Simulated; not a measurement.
# Sn2Y2Hg2, r2SCANh: a self-consistent calculation at fixed positions

Program: an electronic-structure code (development build), plane waves with its own PAW datasets. The cell is a known structure type with other elements put in, at an estimated volume. It was generated, and needn't be a real material.

## Input

Lengths are in Å, energies in eV and positions fractional. Keys for the starting density, mixing and convergence are left out.

```yaml
crystal:
  lattice:
    - [2.37176, 4.108009, 0.0]
    - [-2.37176, 4.108009, 0.0]
    - [0.0, 0.0, 7.544403]
  atoms:
    - { symbol: Sn, position: [0.6667, 0.6666, 0.47249] }
    - { symbol: Sn, position: [0.3334, 0.3333, 0.97249] }
    - { symbol: "Y", position: [0.0, 0.0, 0.2498] }
    - { symbol: "Y", position: [0.0, 0.0, 0.7498] }
    - { symbol: Hg, position: [0.6667, 0.6666, 0.07] }
    - { symbol: Hg, position: [0.3334, 0.3333, 0.57] }
kpoints:
  mp_grid: { grid: [3, 3, 1], shift: [0, 0, 0] }
magnetization:
  spin_polarized: false
scf:
  occupations: { method: fermi_dirac }
hamiltonian:
  pseudopotentials: { kind: paw }
  xc: r2scanh
basis:
  ecutwfc: 500
```

## Result

The hybrid ran on the mesh above. Its free energy and density were then corrected to a 5×5×3 mesh, by adding the change that an r2SCAN run showed between the two meshes.

- Free energy: -47452.6221 eV per cell, -7908.7703 eV per atom (its zero depends on the PAW datasets)
- Valence electrons: 90
- k-points at the start of the run: 4
- Spin: not polarised

Electrons near each atom are the smooth valence density's integral over a sphere (radii in Å: Sn 1.40, Y 1.40, Hg 1.40). The spheres may overlap, only waves up to 11 Å⁻¹ are summed, and the values aren't ionic charges.

| Atom | Electrons |
|---|---|
| Sn 1 | 12.38 |
| Sn 2 | 12.38 |
| Y 3 | 8.82 |
| Y 4 | 8.82 |
| Hg 5 | 18.80 |
| Hg 6 | 18.80 |

Long-wave Fourier components of the smooth valence density, as its integral over the cell times exp(-iG·r), in electrons:

| h k l | d, Å | Re | Im |
|---|---|---|---|
| 1 1 0 | 4.108 | -11.5 | 0.00 |
| 0 1 0 | 4.108 | -11.6 | -0.01 |
| 1 0 0 | 4.108 | -11.6 | 0.01 |
| 0 0 2 | 3.772 | 24.0 | -16.1 |
| 1 1 1 | 3.608 | -13.4 | -6.32 |
| 1 1 -1 | 3.608 | 13.4 | -6.32 |
| 0 1 1 | 3.608 | 13.3 | 6.32 |
| 0 1 -1 | 3.608 | -13.4 | 6.31 |
| 1 0 1 | 3.608 | 13.4 | 6.31 |
| 1 0 -1 | 3.608 | -13.3 | 6.32 |
| 1 1 2 | 2.779 | -23.9 | 6.36 |
| 1 1 -2 | 2.779 | -23.9 | -6.36 |
| 0 1 2 | 2.779 | -23.9 | 6.36 |
| 0 1 -2 | 2.779 | -23.9 | -6.37 |

This state isn't known to be the ground state.
